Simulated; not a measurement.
# Sr2N4H8, LDA: a self-consistent calculation at fixed positions

Program: an electronic-structure code (development build), plane waves with its own PAW datasets. The cell is a slab in vacuum. It was generated, and needn't be a real material.

## Input

Lengths are in Å, energies in eV and positions fractional. Keys for the starting density, mixing and convergence are left out.

```yaml
crystal:
  lattice:
    - [5.32893, 0.0, 0.0]
    - [0.006249, 5.667966, 0.0]
    - [0.0, 0.0, 20.75313945]
  atoms:
    - { symbol: Sr, position: [0.129035, 0.1353, 0.43965359] }
    - { symbol: Sr, position: [0.162443, 0.633914, 0.56072992] }
    - { symbol: "N", position: [0.629524, 0.632996, 0.56569025] }
    - { symbol: "N", position: [0.124229, 0.631334, 0.44059208] }
    - { symbol: "N", position: [0.629559, 0.121034, 0.43245869] }
    - { symbol: "N", position: [0.14054, 0.133351, 0.55848671] }
    - { symbol: H, position: [0.318365, 0.128983, 0.59042341] }
    - { symbol: H, position: [0.644842, 0.965676, 0.45924763] }
    - { symbol: H, position: [0.983711, 0.122386, 0.59004057] }
    - { symbol: H, position: [0.618093, 0.289957, 0.45863482] }
    - { symbol: H, position: [0.979346, 0.627738, 0.40957659] }
    - { symbol: H, position: [0.63308, 0.444469, 0.53710075] }
    - { symbol: H, position: [0.269601, 0.631844, 0.41167956] }
    - { symbol: H, position: [0.639796, 0.787695, 0.53723567] }
kpoints:
  mp_grid: { grid: [4, 3, 1], shift: [0.0, 0.5, 0.0] }
magnetization:
  spin_polarized: false
scf:
  occupations: { method: fermi_dirac, width: 0.1331 }
  lower_state_search: "off"
hamiltonian:
  pseudopotentials: { kind: paw }
  xc: lda
efield:
  axis: 3
  dipole_correction: true
  amplitude: 0.073
basis:
  ecutwfc: 420
```

## Result

- Free energy: -8514.4883 eV per cell, -608.1777 eV per atom (its zero depends on the PAW datasets)
- Energy extrapolated to zero smearing: -8514.4881 eV per cell
- Valence electrons: 48
- k-points at the start of the run: 7
- Spin: not polarised

Electrons near each atom are the smooth valence density's integral over a sphere (radii in Å: Sr 1.40, N 1.02, H 0.66). The spheres may overlap, only waves up to 11 Å⁻¹ are summed, and the values aren't ionic charges.

| Atom | Electrons |
|---|---|
| Sr 1 | 8.06 |
| Sr 2 | 8.07 |
| N 3 | 4.96 |
| N 4 | 5.27 |
| N 5 | 5.07 |
| N 6 | 5.04 |
| H 7 | 0.74 |
| H 8 | 0.90 |
| H 9 | 0.87 |
| H 10 | 0.81 |
| H 11 | 0.98 |
| H 12 | 0.67 |
| H 13 | 1.03 |
| H 14 | 0.88 |

Long-wave Fourier components of the smooth valence density, as its integral over the cell times exp(-iG·r), in electrons:

| h k l | d, Å | Re | Im |
|---|---|---|---|
| 0 0 1 | 20.753 | -43.8 | -0.11 |
| 0 0 2 | 10.377 | 32.2 | 0.19 |
| 0 0 3 | 6.918 | -16.4 | -0.19 |
| 0 1 0 | 5.668 | 0.20 | 0.11 |
| 0 1 1 | 5.468 | -3.66 | -3.35 |
| 0 1 -1 | 5.468 | 3.34 | 3.14 |
| 1 0 0 | 5.329 | 7.78 | -10.6 |
| 0 0 4 | 5.188 | 0.41 | 0.12 |
| 1 0 1 | 5.162 | -6.62 | 9.07 |
| 1 0 -1 | 5.162 | -7.60 | 10.3 |
| 0 1 2 | 4.974 | 6.36 | 5.94 |
| 0 1 -2 | 4.974 | -6.24 | -5.76 |
| 1 0 2 | 4.740 | 4.41 | -6.07 |
| 1 0 -2 | 4.740 | 6.13 | -8.29 |

This state isn't known to be the ground state.
